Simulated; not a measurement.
# Zn2SrSb2, HSE06: a self-consistent calculation at fixed positions

Program: an electronic-structure code (development build), plane waves with its own PAW datasets. The cell is strained, with displaced atoms. It was generated, and needn't be a real material.

## Input

Lengths are in Å, energies in eV and positions fractional. Keys for the starting density, mixing and convergence are left out.

```yaml
crystal:
  lattice:
    - [2.209494, 3.835865, 0.150553]
    - [-2.249163, 3.858768, 0.149432]
    - [0.001922, 0.296974, 7.840221]
  atoms:
    - { symbol: Zn, position: [0.349634, 0.342406, 0.648978] }
    - { symbol: Zn, position: [0.698213, 0.683218, 0.370443] }
    - { symbol: Sr, position: [0.992772, 0.954639, 0.991303] }
    - { symbol: Sb, position: [0.346371, 0.324157, 0.267153] }
    - { symbol: Sb, position: [0.688201, 0.654485, 0.726757] }
kpoints:
  mp_grid: { grid: [3, 3, 1], shift: [0, 0, 0] }
magnetization:
  spin_polarized: false
scf:
  occupations: { method: fermi_dirac }
hamiltonian:
  pseudopotentials: { kind: paw }
  xc: hse06
basis:
  ecutwfc: 420
```

## Result

The hybrid ran on the mesh above. Its free energy and density were then corrected to a 5×5×3 mesh, by adding the change that a PBE run showed between the two meshes.

- Free energy: -23164.9043 eV per cell, -4632.9809 eV per atom (its zero depends on the PAW datasets)
- Valence electrons: 64
- k-points at the start of the run: 5
- Spin: not polarised

Electrons near each atom are the smooth valence density's integral over a sphere (radii in Å: Zn 1.40, Sr 1.40, Sb 1.40). The spheres may overlap, only waves up to 11 Å⁻¹ are summed, and the values aren't ionic charges.

| Atom | Electrons |
|---|---|
| Zn 1 | 11.18 |
| Zn 2 | 11.18 |
| Sr 3 | 8.03 |
| Sb 4 | 13.29 |
| Sb 5 | 13.34 |

Long-wave Fourier components of the smooth valence density, as its integral over the cell times exp(-iG·r), in electrons:

| h k l | d, Å | Re | Im |
|---|---|---|---|
| 0 0 1 | 7.823 | -9.28 | 1.22 |
| 0 0 2 | 3.911 | -18.4 | 0.30 |
| 0 1 0 | 3.873 | -14.3 | 1.66 |
| 1 1 0 | 3.839 | -15.7 | 4.79 |
| 1 0 0 | 3.838 | -12.8 | 2.67 |
| 1 1 1 | 3.556 | 18.8 | 3.11 |
| 0 1 1 | 3.524 | 6.87 | -2.08 |
| 1 0 1 | 3.501 | 6.40 | -1.71 |
| 0 1 -1 | 3.420 | 16.6 | 2.20 |
| 1 0 -1 | 3.393 | 16.4 | -1.76 |
| 1 1 -1 | 3.346 | 7.19 | -0.62 |
| 1 1 2 | 2.851 | 22.9 | -3.37 |
| 0 1 2 | 2.805 | 3.37 | 5.44 |
| 1 0 2 | 2.795 | 3.18 | 3.32 |

This state isn't known to be the ground state.
